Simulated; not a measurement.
# YBa2Cu3O6, PBE +U: a self-consistent calculation at fixed positions

Program: an electronic-structure code (development build), plane waves with its own PAW datasets. The cell is strained, with displaced atoms. It was generated, and needn't be a real material.

## Input

Lengths are in Å, energies in eV and positions fractional. Keys for the starting density, mixing and convergence are left out.

```yaml
crystal:
  lattice:
    - [3.894329, -0.004959, 0.012686]
    - [-0.004959, 3.896027, 0.002578]
    - [0.038901, 0.007906, 11.848358]
  atoms:
    - { symbol: "Y", position: [0.505526, 0.49552, 0.501197] }
    - { symbol: Ba, position: [0.50577, 0.495187, 0.194531] }
    - { symbol: Ba, position: [0.49803, 0.501463, 0.804894] }
    - { symbol: Cu, position: [0.003626, 0.99582, 0.998934] }
    - { symbol: Cu, position: [0.009186, 0.005992, 0.361007] }
    - { symbol: Cu, position: [0.008407, 0.005815, 0.638968] }
    - { symbol: O, position: [0.502764, 0.009445, 0.37697] }
    - { symbol: O, position: [0.003531, 0.489685, 0.37629] }
    - { symbol: O, position: [0.502756, 0.998248, 0.619848] }
    - { symbol: O, position: [0.01049, 0.501531, 0.622636] }
    - { symbol: O, position: [0.995165, 0.997477, 0.151566] }
    - { symbol: O, position: [0.999387, 0.99471, 0.843793] }
kpoints:
  mp_grid: { grid: [5, 5, 2], shift: [0.5, 0.0, 0.0] }
magnetization:
  spin_polarized: false
scf:
  occupations: { method: fermi_dirac }
  lower_state_search: "off"
hamiltonian:
  pseudopotentials: { kind: paw }
  xc: pbe
  hubbard:
    projectors: all-electron-ortho-atomic
    sites: [{ species: "Y", l: d, u_eff: 6.3 }]
basis:
  ecutwfc: 420
```

## Result

- Free energy: -39031.8114 eV per cell, -3252.6510 eV per atom (its zero depends on the PAW datasets)
- Energy extrapolated to zero smearing: -39031.7704 eV per cell
- Valence electrons: 124
- k-points at the start of the run: 26
- Spin: not polarised

Electrons near each atom are the smooth valence density's integral over a sphere (radii in Å: Y 1.40, Ba 1.40, Cu 1.40, O 0.95). The spheres may overlap, only waves up to 11 Å⁻¹ are summed, and the values aren't ionic charges.

| Atom | Electrons |
|---|---|
| Y 1 | 8.77 |
| Ba 2 | 7.40 |
| Ba 3 | 7.40 |
| Cu 4 | 19.08 |
| Cu 5 | 19.13 |
| Cu 6 | 19.11 |
| O 7 | 5.71 |
| O 8 | 5.71 |
| O 9 | 5.71 |
| O 10 | 5.71 |
| O 11 | 5.62 |
| O 12 | 5.61 |

Eigenvalues of the Hubbard occupation matrices (for one spin):

- Y 1 4d: 0.09 0.09 0.16 0.16 0.17

Long-wave Fourier components of the smooth valence density, as its integral over the cell times exp(-iG·r), in electrons:

| h k l | d, Å | Re | Im |
|---|---|---|---|
| 0 0 1 | 11.848 | -19.6 | 0.19 |
| 0 0 2 | 5.924 | 5.44 | -0.04 |
| 0 0 3 | 3.949 | 31.9 | 0.27 |
| 0 1 0 | 3.896 | 41.4 | -1.34 |
| 1 0 0 | 3.894 | 41.4 | -1.87 |
| 1 0 1 | 3.707 | 5.11 | 1.05 |
| 0 1 1 | 3.703 | 3.71 | 1.91 |
| 0 1 -1 | 3.700 | 5.27 | 1.74 |
| 1 0 -1 | 3.692 | 4.25 | 0.68 |
| 1 0 2 | 3.264 | 6.81 | 0.22 |
| 0 1 2 | 3.257 | 7.63 | 0.61 |
| 0 1 -2 | 3.253 | 6.57 | 0.19 |
| 1 0 -2 | 3.244 | 6.56 | -0.20 |
| 0 0 4 | 2.962 | -30.8 | -0.65 |

This state isn't known to be the ground state.
